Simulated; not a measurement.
# HoTl, PBE: a self-consistent calculation at fixed positions

Program: an electronic-structure code (development build), plane waves with its own PAW datasets. The cell is strained, with displaced atoms. It was generated, and needn't be a real material.

## Input

Lengths are in Å, energies in eV and positions fractional. Keys for the starting density, mixing and convergence are left out.

```yaml
crystal:
  lattice:
    - [3.751787, 0.117911, -0.007157]
    - [0.117911, 3.647033, -0.00824]
    - [-0.007157, -0.00824, 3.667133]
  atoms:
    - { symbol: Ho, position: [0.969885, 0.993058, 0.011267] }
    - { symbol: Tl, position: [0.510216, 0.504103, 0.494208] }
kpoints:
  mp_grid: { grid: [5, 5, 5], shift: [0.0, 0.0, 0.0] }
magnetization:
  spin_polarized: false
scf:
  occupations: { method: fermi_dirac }
  lower_state_search: "off"
hamiltonian:
  pseudopotentials: { kind: paw }
  xc: pbe
basis:
  ecutwfc: 420
```

## Result

- Free energy: -22761.8164 eV per cell, -11380.9082 eV per atom (its zero depends on the PAW datasets)
- Energy extrapolated to zero smearing: -22761.4826 eV per cell
- Valence electrons: 34
- k-points at the start of the run: 63
- Spin: not polarised

Electrons near each atom are the smooth valence density's integral over a sphere (radii in Å: Ho 1.40, Tl 1.40). The spheres may overlap, only waves up to 11 Å⁻¹ are summed, and the values aren't ionic charges.

| Atom | Electrons |
|---|---|
| Ho 1 | 19.02 |
| Tl 2 | 11.48 |

Long-wave Fourier components of the smooth valence density, as its integral over the cell times exp(-iG·r), in electrons:

| h k l | d, Å | Re | Im |
|---|---|---|---|
| 1 0 0 | 3.746 | 6.70 | 3.48 |
| 0 0 1 | 3.667 | 6.90 | -1.40 |
| 0 1 0 | 3.642 | 6.91 | 0.88 |
| 1 1 0 | 2.698 | 18.3 | 2.36 |
| 1 0 -1 | 2.625 | 17.7 | 2.58 |
| 1 0 1 | 2.616 | 18.0 | 1.29 |
| 0 1 -1 | 2.590 | 17.8 | 1.04 |
| 0 1 1 | 2.578 | 17.9 | -0.27 |
| 1 -1 0 | 2.532 | 17.4 | 1.52 |
| 1 1 -1 | 2.179 | 5.67 | 3.69 |
| 1 1 1 | 2.167 | 5.97 | 1.91 |
| 1 -1 1 | 2.084 | 5.94 | 0.76 |
| 1 -1 -1 | 2.083 | 5.74 | 2.44 |
| 2 0 0 | 1.873 | 11.3 | 2.79 |

This state isn't known to be the ground state.
